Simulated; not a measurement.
# PdCoO2, HSE06: a self-consistent calculation at fixed positions

Program: an electronic-structure code (development build), plane waves with its own PAW datasets. The cell is strained, with displaced atoms. It was generated, and needn't be a real material.

## Input

Lengths are in Å, energies in eV and positions fractional. Keys for the starting density, mixing and convergence are left out.

```yaml
crystal:
  lattice:
    - [1.464089, 2.464496, -0.021317]
    - [-1.39049, 2.422003, 0.05527]
    - [-0.184975, -1.587766, 5.791975]
  atoms:
    - { symbol: Pd, position: [0.020941, 0.005081, 0.009018], spin: 1.0 }
    - { symbol: Co, position: [0.510481, 0.497409, 0.490622], spin: 3.0 }
    - { symbol: O, position: [0.100576, 0.134977, 0.332845], spin: 0.0 }
    - { symbol: O, position: [0.923082, 0.8655, 0.653211], spin: 0.0 }
kpoints:
  mp_grid: { grid: [4, 5, 2], shift: [0, 0, 0] }
magnetization:
  spin_polarized: true
scf:
  occupations: { method: fermi_dirac, width: 0.0707 }
hamiltonian:
  pseudopotentials: { kind: paw }
  xc: hse06
basis:
  ecutwfc: 420
```

## Result

The hybrid ran on the mesh above. Its free energy and density were then corrected to a 7×7×3 mesh, by adding the change that a PBE run showed between the two meshes.

- Free energy: -13232.8201 eV per cell, -3308.2050 eV per atom (its zero depends on the PAW datasets)
- Valence electrons: 47
- k-points at the start of the run: 22
- Spin: collinear
- Total spin moment of the cell: about 0.3 μB

Electrons near each atom are the smooth valence density's integral over a sphere (radii in Å: Pd 1.40, Co 1.39, O 0.95). The spheres may overlap, only waves up to 11 Å⁻¹ are summed, and the values aren't ionic charges. The spin moments are the program's own, from other spheres that don't overlap.

| Atom | Electrons | Spin moment, μB |
|---|---|---|
| Pd 1 | 17.55 | 0.18 |
| Co 2 | 18.18 | 0.00 |
| O 3 | 5.87 | 0.02 |
| O 4 | 5.79 | 0.01 |

Long-wave Fourier components of the smooth valence density, as its integral over the cell times exp(-iG·r), in electrons:

| h k l | d, Å | Re | Im |
|---|---|---|---|
| 0 0 1 | 5.796 | -5.48 | -2.04 |
| 0 0 2 | 2.898 | 19.8 | -0.19 |
| 1 0 0 | 2.456 | 4.81 | -1.01 |
| 0 1 0 | 2.425 | 3.35 | -0.49 |
| 1 0 -1 | 2.424 | 20.3 | -2.07 |
| 1 1 -1 | 2.413 | 3.94 | -0.47 |
| 1 1 0 | 2.361 | 21.1 | -2.13 |
| 0 1 -1 | 2.308 | 21.5 | -0.32 |
| 0 1 1 | 2.172 | 11.8 | -0.25 |
| 1 0 1 | 2.127 | 12.1 | -1.41 |
| 1 1 -2 | 2.115 | 11.7 | -1.04 |
| 1 0 -2 | 2.067 | -7.08 | 2.51 |
| 1 1 1 | 2.013 | -7.85 | -1.56 |
| 0 1 -2 | 1.943 | -7.73 | 2.02 |

This state isn't known to be the ground state. A hybrid can settle in a wrong state on a partly filled d or f shell, so these values are doubtful.
